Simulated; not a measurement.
# Hf, PBE: a self-consistent calculation at fixed positions

Program: an electronic-structure code (development build), plane waves with its own PAW datasets. The system is an isolated atom, molecule or cluster in a periodic box.

## Input

Lengths are in Å, energies in eV and positions fractional. Keys for the starting density, mixing and convergence are left out.

```yaml
crystal:
  lattice:
    - [7.761078, 0.0, 0.0]
    - [0.0, 7.761078, 0.0]
    - [0.0, 0.0, 7.761078]
  atoms:
    - { symbol: Hf, position: [0.5, 0.5, 0.5], spin: 2.0 }
kpoints:
  mp_grid: { grid: [1, 1, 1], shift: [0.0, 0.0, 0.0] }
magnetization:
  spin_polarized: true
scf:
  occupations: { method: gaussian, width: 0.0385 }
hamiltonian:
  pseudopotentials: { kind: paw }
  xc: pbe
basis:
  ecutwfc: 420
```

## Result

- Free energy: -15715.1462 eV per cell, -15715.1462 eV per atom (its zero depends on the PAW datasets)
- Energy extrapolated to zero smearing: -15715.1462 eV per cell
- Valence electrons: 26
- k-points at the start of the run: 1
- Spin: collinear
- Total spin moment of the cell: about 2.0 μB

Electrons near each atom are the smooth valence density's integral over a sphere (radii in Å: Hf 1.40). The spheres may overlap, only waves up to 11 Å⁻¹ are summed, and the values aren't ionic charges. The spin moments are the program's own, from other spheres that don't overlap.

| Atom | Electrons | Spin moment, μB |
|---|---|---|
| Hf 1 | 23.67 | 1.99 |

Long-wave Fourier components of the smooth valence density, as its integral over the cell times exp(-iG·r), in electrons:

| h k l | d, Å | Re | Im |
|---|---|---|---|
| 0 0 1 | 7.761 | -24.0 | 0.00 |
| 0 1 0 | 7.761 | -24.0 | 0.00 |
| 1 0 0 | 7.761 | -24.0 | 0.00 |
| 0 1 1 | 5.488 | 22.4 | 0.00 |
| 0 1 -1 | 5.488 | 22.4 | 0.00 |
| 1 0 1 | 5.488 | 22.4 | 0.00 |
| 1 0 -1 | 5.488 | 22.4 | 0.00 |
| 1 1 0 | 5.488 | 22.4 | 0.00 |
| 1 -1 0 | 5.488 | 22.4 | 0.00 |
| 1 1 1 | 4.481 | -21.0 | 0.00 |
| 1 1 -1 | 4.481 | -21.0 | 0.00 |
| 1 -1 1 | 4.481 | -21.0 | 0.00 |
| 1 -1 -1 | 4.481 | -21.0 | 0.00 |
| 0 0 2 | 3.881 | 20.0 | 0.00 |

This state isn't known to be the ground state.
